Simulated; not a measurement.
# K2Sr2S2, r2SCAN: a self-consistent calculation at fixed positions

Program: an electronic-structure code (development build), plane waves with its own PAW datasets. The cell is a known structure type with other elements put in, at an estimated volume. It was generated, and needn't be a real material.

## Input

Lengths are in Å, energies in eV and positions fractional. Keys for the starting density, mixing and convergence are left out.

```yaml
crystal:
  lattice:
    - [2.832009, 4.905179, 0.0]
    - [-2.832009, 4.905179, 0.0]
    - [0.0, 0.0, 9.3021]
  atoms:
    - { symbol: K, position: [0.0, 0.0, 0.0] }
    - { symbol: K, position: [0.0, 0.0, 0.5] }
    - { symbol: Sr, position: [0.6667, 0.6666, 0.25] }
    - { symbol: Sr, position: [0.3334, 0.3333, 0.75] }
    - { symbol: S, position: [0.3333, 0.3334, 0.25] }
    - { symbol: S, position: [0.6666, 0.6667, 0.75] }
kpoints:
  mp_grid: { grid: [4, 4, 2], shift: [0.0, 0.0, 0.5] }
magnetization:
  spin_polarized: false
scf:
  occupations: { method: fermi_dirac }
  lower_state_search: "off"
hamiltonian:
  pseudopotentials: { kind: paw }
  xc: r2scan
basis:
  ecutwfc: 500
```

## Result

- Free energy: -12011.7454 eV per cell, -2001.9576 eV per atom (its zero depends on the PAW datasets)
- Energy extrapolated to zero smearing: -12011.6738 eV per cell
- Valence electrons: 50
- k-points at the start of the run: 7
- Spin: not polarised

Electrons near each atom are the smooth valence density's integral over a sphere (radii in Å: K 1.40, Sr 1.40, S 1.32). The spheres may overlap, only waves up to 11 Å⁻¹ are summed, and the values aren't ionic charges.

| Atom | Electrons |
|---|---|
| K 1 | 7.81 |
| K 2 | 7.81 |
| Sr 3 | 7.92 |
| Sr 4 | 7.92 |
| S 5 | 5.13 |
| S 6 | 5.13 |

Long-wave Fourier components of the smooth valence density, as its integral over the cell times exp(-iG·r), in electrons:

| h k l | d, Å | Re | Im |
|---|---|---|---|
| 0 1 0 | 4.905 | 2.02 | 0.00 |
| 1 0 0 | 4.905 | 2.02 | 0.00 |
| 1 1 0 | 4.905 | 2.02 | 0.00 |
| 0 0 2 | 4.651 | -8.93 | 0.00 |
| 0 1 1 | 4.339 | 3.59 | 0.01 |
| 0 1 -1 | 4.339 | -3.59 | -0.01 |
| 1 0 1 | 4.339 | 3.59 | -0.01 |
| 1 0 -1 | 4.339 | -3.59 | 0.01 |
| 1 1 1 | 4.339 | -3.59 | 0.00 |
| 1 1 -1 | 4.339 | 3.59 | 0.00 |
| 0 1 2 | 3.375 | 19.4 | 0.00 |
| 0 1 -2 | 3.375 | 19.4 | 0.00 |
| 1 0 2 | 3.375 | 19.4 | 0.00 |
| 1 0 -2 | 3.375 | 19.4 | 0.00 |

This state isn't known to be the ground state.
